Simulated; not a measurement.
# Na4HgP2, a composed functional: a self-consistent calculation at fixed positions

Program: an electronic-structure code (development build), plane waves with its own PAW datasets. The cell matches entry 7222946 of the Crystallography Open Database, at 1.032 times its volume per atom.

## Input

Lengths are in Å, energies in eV and positions fractional. Keys for the starting density, mixing and convergence are left out.

```yaml
crystal:
  lattice:
    - [5.061539, 0.0, 0.0]
    - [-2.53077, 4.383427, 0.0]
    - [0.0, -2.922281, 8.573013]
  atoms:
    - { symbol: Na, position: [0.2075, 0.415, 0.6225] }
    - { symbol: Na, position: [0.7925, 0.585, 0.3775] }
    - { symbol: Hg, position: [0.0, 0.0, 0.0] }
    - { symbol: P, position: [0.0933, 0.1866, 0.2799] }
    - { symbol: P, position: [0.9067, 0.8134, 0.7201] }
    - { symbol: Na, position: [0.4019, 0.8038, 0.2057] }
    - { symbol: Na, position: [0.5981, 0.1962, 0.7943] }
kpoints:
  mp_grid: { grid: [3, 3, 1], shift: [0, 0, 0] }
magnetization:
  spin_polarized: false
scf:
  occupations: { method: fermi_dirac }
hamiltonian:
  pseudopotentials: { kind: paw }
  xc: { preset: r2scan0, exx: 0.191 }
basis:
  ecutwfc: 500
```

## Result

The hybrid ran on the mesh above. Its free energy and density were then corrected to a 4×4×2 mesh, by adding the change that an r2SCAN run showed between the two meshes.

- Free energy: -21300.6935 eV per cell, -3042.9562 eV per atom (its zero depends on the PAW datasets)
- Valence electrons: 66
- k-points at the start of the run: 4
- Spin: not polarised

Electrons near each atom are the smooth valence density's integral over a sphere (radii in Å: Na 1.40, Hg 1.40, P 1.39). The spheres may overlap, only waves up to 11 Å⁻¹ are summed, and the values aren't ionic charges.

| Atom | Electrons |
|---|---|
| Na 1 | 8.25 |
| Na 2 | 8.25 |
| Hg 3 | 18.74 |
| P 4 | 4.45 |
| P 5 | 4.45 |
| Na 6 | 8.25 |
| Na 7 | 8.25 |

Long-wave Fourier components of the smooth valence density, as its integral over the cell times exp(-iG·r), in electrons:

| h k l | d, Å | Re | Im |
|---|---|---|---|
| 0 0 1 | 8.573 | 9.44 | 0.00 |
| 0 1 -1 | 4.321 | 12.9 | 0.00 |
| 1 -1 0 | 4.321 | 12.9 | 0.00 |
| 1 0 0 | 4.321 | 12.9 | 0.00 |
| 0 0 2 | 4.287 | -2.95 | 0.00 |
| 0 1 0 | 4.149 | 9.96 | 0.00 |
| 1 -1 1 | 4.149 | 9.96 | 0.00 |
| 1 0 -1 | 4.149 | 9.96 | 0.00 |
| 0 1 -2 | 3.622 | 6.44 | 0.00 |
| 1 0 1 | 3.622 | 6.44 | 0.00 |
| 1 -1 -1 | 3.622 | 6.44 | 0.00 |
| 0 1 1 | 3.336 | 36.5 | 0.00 |
| 1 0 -2 | 3.336 | 36.5 | 0.00 |
| 1 -1 2 | 3.336 | 36.5 | 0.00 |

This state isn't known to be the ground state.
